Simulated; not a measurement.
# Te4K4, r2SCAN: a self-consistent calculation at fixed positions

Program: an electronic-structure code (development build), plane waves with its own PAW datasets. The cell is strained, with displaced atoms. It was generated, and needn't be a real material.

## Input

Lengths are in Å, energies in eV and positions fractional. Keys for the starting density, mixing and convergence are left out.

```yaml
crystal:
  lattice:
    - [5.657108, -0.000855, 0.014145]
    - [-2.829294, 4.782853, 0.026747]
    - [0.030867, 0.085217, 11.659628]
  atoms:
    - { symbol: Te, position: [0.330167, 0.658962, 0.64436] }
    - { symbol: Te, position: [0.676817, 0.325553, 0.1374] }
    - { symbol: Te, position: [0.34045, 0.674648, 0.857687] }
    - { symbol: Te, position: [0.651844, 0.32757, 0.370454] }
    - { symbol: K, position: [0.319503, 0.660399, 0.248855] }
    - { symbol: K, position: [0.642367, 0.308329, 0.749907] }
    - { symbol: K, position: [0.011098, 0.013772, 0.995636] }
    - { symbol: K, position: [0.007052, 0.025195, 0.500481] }
kpoints:
  mp_grid: { grid: [4, 4, 2], shift: [0.0, 0.5, 0.5] }
magnetization:
  spin_polarized: false
scf:
  occupations: { method: gaussian, width: 0.0226 }
  lower_state_search: "off"
hamiltonian:
  pseudopotentials: { kind: paw }
  xc: r2scan
basis:
  ecutwfc: 500
```

## Result

- Free energy: -34156.6143 eV per cell, -4269.5768 eV per atom (its zero depends on the PAW datasets)
- Energy extrapolated to zero smearing: -34156.6143 eV per cell
- Valence electrons: 100
- k-points at the start of the run: 16
- Spin: not polarised

Electrons near each atom are the smooth valence density's integral over a sphere (radii in Å: Te 1.40, K 1.40). The spheres may overlap, only waves up to 11 Å⁻¹ are summed, and the values aren't ionic charges.

| Atom | Electrons |
|---|---|
| Te 1 | 14.29 |
| Te 2 | 14.16 |
| Te 3 | 14.29 |
| Te 4 | 14.16 |
| K 5 | 7.84 |
| K 6 | 7.85 |
| K 7 | 7.82 |
| K 8 | 7.83 |

Long-wave Fourier components of the smooth valence density, as its integral over the cell times exp(-iG·r), in electrons:

| h k l | d, Å | Re | Im |
|---|---|---|---|
| 0 0 1 | 11.659 | -0.36 | 1.48 |
| 0 0 2 | 5.829 | -9.04 | 0.46 |
| 1 -1 0 | 4.870 | -19.5 | 1.34 |
| 1 0 0 | 4.868 | -19.8 | -1.73 |
| 0 1 0 | 4.782 | -17.1 | -2.77 |
| 1 0 1 | 4.511 | 22.2 | -1.47 |
| 1 -1 -1 | 4.498 | 20.0 | -0.07 |
| 1 -1 1 | 4.489 | -22.4 | 1.07 |
| 1 0 -1 | 4.474 | -20.4 | 1.87 |
| 0 1 1 | 4.447 | -20.3 | 1.53 |
| 0 1 -1 | 4.402 | 22.0 | 1.16 |
| 0 0 3 | 3.886 | -0.96 | -3.04 |
| 1 0 2 | 3.758 | 22.4 | 0.50 |
| 1 -1 -2 | 3.743 | 20.7 | -3.10 |

This state isn't known to be the ground state.
